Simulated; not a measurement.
# Ga2, PBE: a self-consistent calculation at fixed positions

Program: an electronic-structure code (development build), plane waves with its own PAW datasets. The system is an isolated atom, molecule or cluster in a periodic box.

## Input

Lengths are in Å, energies in eV and positions fractional. Keys for the starting density, mixing and convergence are left out.

```yaml
crystal:
  lattice:
    - [11.216263, 0.0, 0.0]
    - [0.0, 8.942643, 0.0]
    - [0.0, 0.0, 8.777892]
  atoms:
    - { symbol: Ga, position: [0.870456, 0.914449, 0.639702] }
    - { symbol: Ga, position: [0.001548, 0.7979, 0.516316] }
kpoints:
  mp_grid: { grid: [1, 1, 1], shift: [0.0, 0.0, 0.0] }
magnetization:
  spin_polarized: false
scf:
  occupations: { method: fermi_dirac }
  lower_state_search: "off"
hamiltonian:
  pseudopotentials: { kind: paw }
  xc: pbe
basis:
  ecutwfc: 420
```

## Result

- Free energy: -7561.4679 eV per cell, -3780.7340 eV per atom (its zero depends on the PAW datasets)
- Energy extrapolated to zero smearing: -7561.3220 eV per cell
- Valence electrons: 26
- k-points at the start of the run: 1
- Spin: not polarised

Electrons near each atom are the smooth valence density's integral over a sphere (radii in Å: Ga 1.40). The spheres may overlap, only waves up to 11 Å⁻¹ are summed, and the values aren't ionic charges.

| Atom | Electrons |
|---|---|
| Ga 1 | 11.89 |
| Ga 2 | 11.89 |

Long-wave Fourier components of the smooth valence density, as its integral over the cell times exp(-iG·r), in electrons:

| h k l | d, Å | Re | Im |
|---|---|---|---|
| 1 0 0 | 11.216 | 21.2 | 9.01 |
| 0 1 0 | 8.943 | 14.2 | 18.1 |
| 0 0 1 | 8.778 | -20.1 | 10.7 |
| 1 1 0 | 6.992 | 6.22 | 22.9 |
| 1 -1 0 | 6.992 | 15.0 | -8.22 |
| 1 0 1 | 6.913 | -23.6 | 2.08 |
| 1 0 -1 | 6.913 | -10.5 | -13.0 |
| 0 1 1 | 6.264 | -15.7 | -6.89 |
| 0 1 -1 | 6.264 | -4.10 | -22.9 |
| 2 0 0 | 5.608 | 10.8 | 11.2 |
| 1 1 1 | 5.469 | -14.6 | -15.5 |
| 1 1 -1 | 5.469 | 4.59 | -20.1 |
| 1 -1 1 | 5.469 | -11.5 | 17.5 |
| 1 -1 -1 | 5.469 | -9.18 | 0.10 |

This state isn't known to be the ground state.
